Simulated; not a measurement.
# B2I2, r2SCAN0: a self-consistent calculation at fixed positions

Program: an electronic-structure code (development build), plane waves with its own PAW datasets. The cell is a known structure type with other elements put in, then strained and with its atoms displaced. It was generated, and needn't be a real material.

## Input

Lengths are in Å, energies in eV and positions fractional. Keys for the starting density, mixing and convergence are left out.

```yaml
crystal:
  lattice:
    - [4.178327, -0.000773, 0.006342]
    - [-2.089833, 3.599499, -0.001189]
    - [0.010433, 0.003765, 6.849606]
  atoms:
    - { symbol: B, position: [0.345633, 0.703554, 0.965041] }
    - { symbol: B, position: [0.649607, 0.297041, 0.497546] }
    - { symbol: I, position: [0.332224, 0.686006, 0.415183] }
    - { symbol: I, position: [0.658527, 0.295251, 0.853732] }
kpoints:
  mp_grid: { grid: [3, 3, 2], shift: [0, 0, 0] }
magnetization:
  spin_polarized: false
scf:
  occupations: { method: fermi_dirac, width: 0.0614 }
hamiltonian:
  pseudopotentials: { kind: paw }
  xc: r2scan0
basis:
  ecutwfc: 500
```

## Result

The hybrid ran on the mesh above. Its free energy and density were then corrected to a 5×5×3 mesh, by adding the change that an r2SCAN run showed between the two meshes.

- Free energy: -15361.0494 eV per cell, -3840.2624 eV per atom (its zero depends on the PAW datasets)
- Valence electrons: 40
- k-points at the start of the run: 10
- Spin: not polarised

Electrons near each atom are the smooth valence density's integral over a sphere (radii in Å: B 1.15, I 1.40). The spheres may overlap, only waves up to 11 Å⁻¹ are summed, and the values aren't ionic charges.

| Atom | Electrons |
|---|---|
| B 1 | 2.26 |
| B 2 | 2.39 |
| I 3 | 15.09 |
| I 4 | 15.13 |

Long-wave Fourier components of the smooth valence density, as its integral over the cell times exp(-iG·r), in electrons:

| h k l | d, Å | Re | Im |
|---|---|---|---|
| 0 0 1 | 6.850 | -3.92 | 4.80 |
| 1 -1 0 | 3.614 | -16.5 | 0.46 |
| 1 0 0 | 3.613 | -13.9 | -0.44 |
| 0 1 0 | 3.599 | -8.77 | -0.41 |
| 0 0 2 | 3.425 | 5.38 | 21.1 |
| 1 0 1 | 3.200 | -10.4 | 9.00 |
| 1 -1 1 | 3.199 | 11.7 | -12.3 |
| 1 -1 -1 | 3.194 | -9.05 | -7.50 |
| 1 0 -1 | 3.192 | 12.5 | 13.1 |
| 0 1 1 | 3.188 | 14.5 | -12.3 |
| 0 1 -1 | 3.185 | -11.0 | -11.7 |
| 1 0 2 | 2.490 | -1.97 | -13.6 |
| 1 -1 2 | 2.489 | -1.82 | -5.12 |
| 1 -1 -2 | 2.483 | -2.12 | 14.8 |

This state isn't known to be the ground state.
